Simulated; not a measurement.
# Ba2Cr2S4Mg2In2, r2SCAN: a self-consistent calculation at fixed positions

Program: an electronic-structure code (development build), plane waves with its own PAW datasets. The cell is a stack of two films. It was generated, and needn't be a real material.

## Input

Lengths are in Å, energies in eV and positions fractional. Keys for the starting density, mixing and convergence are left out.

```yaml
crystal:
  lattice:
    - [4.370384, 0.021663, 0.036551]
    - [0.02347, 4.772332, 0.130848]
    - [0.122093, 0.403428, 14.534664]
  atoms:
    - { symbol: Ba, position: [0.782409, 0.067444, 0.075475] }
    - { symbol: Ba, position: [0.271766, 0.572274, 0.306954] }
    - { symbol: Cr, position: [0.275193, 0.559371, 0.579672] }
    - { symbol: Cr, position: [0.775488, 0.064862, 0.459596] }
    - { symbol: S, position: [0.262928, 0.070389, 0.556845] }
    - { symbol: S, position: [0.774999, 0.565504, 0.486914] }
    - { symbol: S, position: [0.29252, 0.567557, 0.095942] }
    - { symbol: S, position: [0.785003, 0.064374, 0.295772] }
    - { symbol: Mg, position: [0.316493, 0.415958, 0.900264] }
    - { symbol: Mg, position: [0.318725, 0.915007, 0.745866] }
    - { symbol: In, position: [0.828885, 0.425127, 0.744371] }
    - { symbol: In, position: [0.815057, 0.915522, 0.898732] }
kpoints:
  mp_grid: { grid: [4, 4, 2], shift: [0.5, 0.0, 0.0] }
magnetization:
  spin_polarized: false
scf:
  occupations: { method: fermi_dirac }
  lower_state_search: "off"
hamiltonian:
  pseudopotentials: { kind: paw }
  xc: r2scan
basis:
  ecutwfc: 500
```

## Result

- Free energy: -37400.2104 eV per cell, -3116.6842 eV per atom (its zero depends on the PAW datasets)
- Energy extrapolated to zero smearing: -37399.9769 eV per cell
- Valence electrons: 118
- k-points at the start of the run: 16
- Spin: not polarised

Electrons near each atom are the smooth valence density's integral over a sphere (radii in Å: Ba 1.40, Cr 1.40, S 1.32, Mg 1.40, In 1.40). The spheres may overlap, only waves up to 11 Å⁻¹ are summed, and the values aren't ionic charges.

| Atom | Electrons |
|---|---|
| Ba 1 | 7.44 |
| Ba 2 | 7.35 |
| Cr 3 | 13.08 |
| Cr 4 | 13.16 |
| S 5 | 5.38 |
| S 6 | 5.42 |
| S 7 | 5.30 |
| S 8 | 5.37 |
| Mg 9 | 8.75 |
| Mg 10 | 8.77 |
| In 11 | 11.40 |
| In 12 | 11.59 |

Long-wave Fourier components of the smooth valence density, as its integral over the cell times exp(-iG·r), in electrons:

| h k l | d, Å | Re | Im |
|---|---|---|---|
| 0 0 1 | 14.517 | -10.9 | 18.3 |
| 0 0 2 | 7.258 | 8.89 | 8.03 |
| 0 0 3 | 4.839 | -11.1 | 0.82 |
| 0 1 0 | 4.767 | -0.48 | 0.42 |
| 0 1 1 | 4.604 | 1.20 | -5.64 |
| 0 1 -1 | 4.457 | 4.97 | 6.45 |
| 1 0 0 | 4.370 | 2.39 | 2.73 |
| 1 0 1 | 4.203 | 6.64 | 2.19 |
| 1 0 -1 | 4.165 | -6.77 | 2.06 |
| 0 1 2 | 4.089 | 8.76 | 8.65 |
| 0 1 -2 | 3.887 | 3.54 | -12.5 |
| 1 0 2 | 3.771 | -16.2 | 8.76 |
| 1 0 -2 | 3.717 | 16.1 | 2.83 |
| 0 0 4 | 3.629 | 5.60 | -5.85 |

This state isn't known to be the ground state.
